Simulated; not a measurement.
# K4Lu2, a composed functional: a self-consistent calculation at fixed positions

Program: an electronic-structure code (development build), plane waves with its own PAW datasets. The cell is a known structure type with other elements put in, then strained and with its atoms displaced. It was generated, and needn't be a real material.

## Input

Lengths are in Å, energies in eV and positions fractional. Keys for the starting density, mixing and convergence are left out.

```yaml
crystal:
  lattice:
    - [3.35205, 5.874104, 0.016356]
    - [3.198467, -5.785343, -0.06565]
    - [0.051983, -0.049979, -7.001357]
  atoms:
    - { symbol: K, position: [0.631851, 0.327377, 0.751046] }
    - { symbol: K, position: [0.293664, 0.704156, 0.249665] }
    - { symbol: Lu, position: [0.310278, 0.602275, 0.762865] }
    - { symbol: Lu, position: [0.685079, 0.307022, 0.282199] }
    - { symbol: K, position: [0.974953, 0.026183, 0.96247] }
    - { symbol: K, position: [0.001643, 0.015489, 0.478118] }
kpoints:
  mp_grid: { grid: [3, 3, 3], shift: [0.5, 0.0, 0.0] }
magnetization:
  spin_polarized: false
scf:
  occupations: { method: fermi_dirac }
  lower_state_search: "off"
hamiltonian:
  pseudopotentials: { kind: paw }
  xc:
    exchange: { pbe: { weight: 1.0, kappa: 0.453, mu: 0.2043 } }
    correlation: lyp
basis:
  ecutwfc: 420
```

## Result

- Free energy: -35486.8149 eV per cell, -5914.4692 eV per atom (its zero depends on the PAW datasets)
- Energy extrapolated to zero smearing: -35486.6629 eV per cell
- Valence electrons: 86
- k-points at the start of the run: 14
- Spin: not polarised

Electrons near each atom are the smooth valence density's integral over a sphere (radii in Å: K 1.40, Lu 1.40). The spheres may overlap, only waves up to 11 Å⁻¹ are summed, and the values aren't ionic charges.

| Atom | Electrons |
|---|---|
| K 1 | 7.89 |
| K 2 | 7.88 |
| Lu 3 | 22.71 |
| Lu 4 | 22.71 |
| K 5 | 7.85 |
| K 6 | 7.86 |

Long-wave Fourier components of the smooth valence density, as its integral over the cell times exp(-iG·r), in electrons:

| h k l | d, Å | Re | Im |
|---|---|---|---|
| 0 0 1 | 7.000 | -2.84 | 1.14 |
| 1 -1 0 | 5.828 | -16.1 | 5.99 |
| 1 0 0 | 5.776 | -9.22 | -0.82 |
| 0 1 0 | 5.644 | -16.3 | -8.78 |
| 1 -1 -1 | 4.511 | 26.3 | -7.18 |
| 1 0 1 | 4.469 | 26.6 | -5.83 |
| 1 -1 1 | 4.447 | -22.1 | 18.8 |
| 1 0 -1 | 4.441 | -25.0 | -2.58 |
| 0 1 1 | 4.438 | -18.7 | -5.46 |
| 0 1 -1 | 4.351 | 18.4 | 14.1 |
| 0 0 2 | 3.500 | -35.9 | 14.4 |
| 2 -1 0 | 3.381 | 54.4 | -0.34 |
| 1 -2 0 | 3.303 | 50.0 | -11.0 |
| 1 1 0 | 3.274 | 54.4 | 11.1 |

This state isn't known to be the ground state.
